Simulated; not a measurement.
# Ca2Al4, PBE: a self-consistent calculation at fixed positions

Program: an electronic-structure code (development build), plane waves with its own PAW datasets. The cell matches entry 1010450 of the Crystallography Open Database, at 1.032 times its volume per atom.

## Input

Lengths are in Å, energies in eV and positions fractional. Keys for the starting density, mixing and convergence are left out.

```yaml
crystal:
  lattice:
    - [0.0, 4.05266, 4.05266]
    - [4.05266, 0.0, 4.05266]
    - [4.05266, 4.05266, 0.0]
  atoms:
    - { symbol: Ca, position: [0.125, 0.125, 0.125] }
    - { symbol: Ca, position: [0.875, 0.875, 0.875] }
    - { symbol: Al, position: [0.5, 0.5, 0.5] }
    - { symbol: Al, position: [0.0, 0.5, 0.5] }
    - { symbol: Al, position: [0.5, 0.5, 0.0] }
    - { symbol: Al, position: [0.5, 0.0, 0.5] }
kpoints:
  mp_grid: { grid: [4, 4, 4], shift: [0.0, 0.0, 0.0] }
magnetization:
  spin_polarized: false
scf:
  occupations: { method: fermi_dirac }
  lower_state_search: "off"
hamiltonian:
  pseudopotentials: { kind: paw }
  xc: pbe
basis:
  ecutwfc: 420
```

## Result

- Free energy: -5785.7404 eV per cell, -964.2901 eV per atom (its zero depends on the PAW datasets)
- Energy extrapolated to zero smearing: -5785.6701 eV per cell
- Valence electrons: 32
- k-points at the start of the run: 8
- Spin: not polarised

Electrons near each atom are the smooth valence density's integral over a sphere (radii in Å: Ca 1.40, Al 1.40). The spheres may overlap, only waves up to 11 Å⁻¹ are summed, and the values aren't ionic charges.

| Atom | Electrons |
|---|---|
| Ca 1 | 8.48 |
| Ca 2 | 8.48 |
| Al 3 | 2.00 |
| Al 4 | 2.00 |
| Al 5 | 2.00 |
| Al 6 | 2.00 |

Long-wave Fourier components of the smooth valence density, as its integral over the cell times exp(-iG·r), in electrons:

| h k l | d, Å | Re | Im |
|---|---|---|---|
| 0 0 1 | 4.680 | 7.47 | 0.00 |
| 0 1 0 | 4.680 | 7.47 | 0.00 |
| 1 0 0 | 4.680 | 7.47 | 0.00 |
| 1 1 1 | 4.680 | -7.47 | 0.00 |
| 0 1 -1 | 2.866 | 10.7 | 0.00 |
| 1 0 -1 | 2.866 | 10.7 | 0.00 |
| 1 1 2 | 2.866 | -10.7 | 0.00 |
| 1 2 1 | 2.866 | -10.7 | 0.00 |
| 1 -1 0 | 2.866 | 10.7 | 0.00 |
| 2 1 1 | 2.866 | -10.7 | 0.00 |
| 0 1 2 | 2.444 | -6.71 | 0.00 |
| 0 2 1 | 2.444 | -6.71 | 0.00 |
| 1 0 2 | 2.444 | -6.71 | 0.00 |
| 1 1 -1 | 2.444 | 6.71 | 0.00 |

This state isn't known to be the ground state.
